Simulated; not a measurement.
# Se4K2Cu2, PBE with spin-orbit coupling: a self-consistent calculation at fixed positions

Program: an electronic-structure code (development build), plane waves with its own PAW datasets. The cell is a known structure type with other elements put in, at an estimated volume. It was generated, and needn't be a real material.

## Input

Lengths are in Å, energies in eV and positions fractional. Keys for the starting density, mixing and convergence are left out.

```yaml
crystal:
  lattice:
    - [1.727107, 2.991433, 0.0]
    - [-1.727107, 2.991433, 0.0]
    - [0.0, 0.0, 16.749585]
  atoms:
    - { symbol: Se, position: [0.3333, 0.3334, 0.153] }
    - { symbol: Se, position: [0.6666, 0.6667, 0.653] }
    - { symbol: Se, position: [0.3333, 0.3334, 0.347] }
    - { symbol: Se, position: [0.6667, 0.6667, 0.847] }
    - { symbol: K, position: [0.0, 0.0, 0.0] }
    - { symbol: K, position: [0.0, 0.0, 0.5] }
    - { symbol: Cu, position: [0.0, 0.0, 0.25], spin: 1, spin_axis: [0.0, 0.0, 1.0] }
    - { symbol: Cu, position: [0.0, 0.0, 0.75], spin: 1, spin_axis: [0.0, 0.0, 1.0] }
kpoints:
  mp_grid: { grid: [6, 6, 1], shift: [0.0, 0.0, 0.0] }
magnetization:
  noncollinear: true
  spin_orbit: true
scf:
  occupations: { method: fermi_dirac }
hamiltonian:
  pseudopotentials: { kind: paw_fr }
  xc: pbe
basis:
  ecutwfc: 420
```

## Result

- Free energy: -38205.2835 eV per cell, -4775.6604 eV per atom (its zero depends on the PAW datasets)
- Energy extrapolated to zero smearing: -38205.2111 eV per cell
- Valence electrons: 120
- k-points at the start of the run: 21
- Spin: spinor wavefunctions, with every site's spin moment under 0.01 μB

Electrons near each atom are the smooth valence density's integral over a sphere (radii in Å: Se 1.40, K 1.40, Cu 1.40). The spheres may overlap, only waves up to 11 Å⁻¹ are summed, and the values aren't ionic charges.

| Atom | Electrons |
|---|---|
| Se 1 | 14.96 |
| Se 2 | 14.96 |
| Se 3 | 14.96 |
| Se 4 | 14.96 |
| K 5 | 7.95 |
| K 6 | 7.95 |
| Cu 7 | 18.47 |
| Cu 8 | 18.47 |

Long-wave Fourier components of the smooth valence density, as its integral over the cell times exp(-iG·r), in electrons:

| h k l | d, Å | Re | Im |
|---|---|---|---|
| 0 0 2 | 8.375 | -41.2 | 0.00 |
| 0 0 4 | 4.187 | 5.69 | 0.00 |
| 0 1 0 | 2.991 | 17.4 | 0.01 |
| 1 0 0 | 2.991 | 17.4 | 0.00 |
| 1 1 0 | 2.991 | 17.4 | 0.00 |
| 0 1 1 | 2.945 | -30.5 | 0.01 |
| 0 1 -1 | 2.945 | 30.5 | -0.01 |
| 1 0 1 | 2.945 | -30.5 | 0.00 |
| 1 0 -1 | 2.945 | 30.5 | 0.01 |
| 1 1 1 | 2.945 | 30.5 | 0.00 |
| 1 1 -1 | 2.945 | -30.5 | 0.01 |
| 0 1 2 | 2.817 | -11.5 | 0.00 |
| 0 1 -2 | 2.817 | -11.5 | 0.00 |
| 1 0 2 | 2.817 | -11.5 | 0.01 |

This state isn't known to be the ground state.
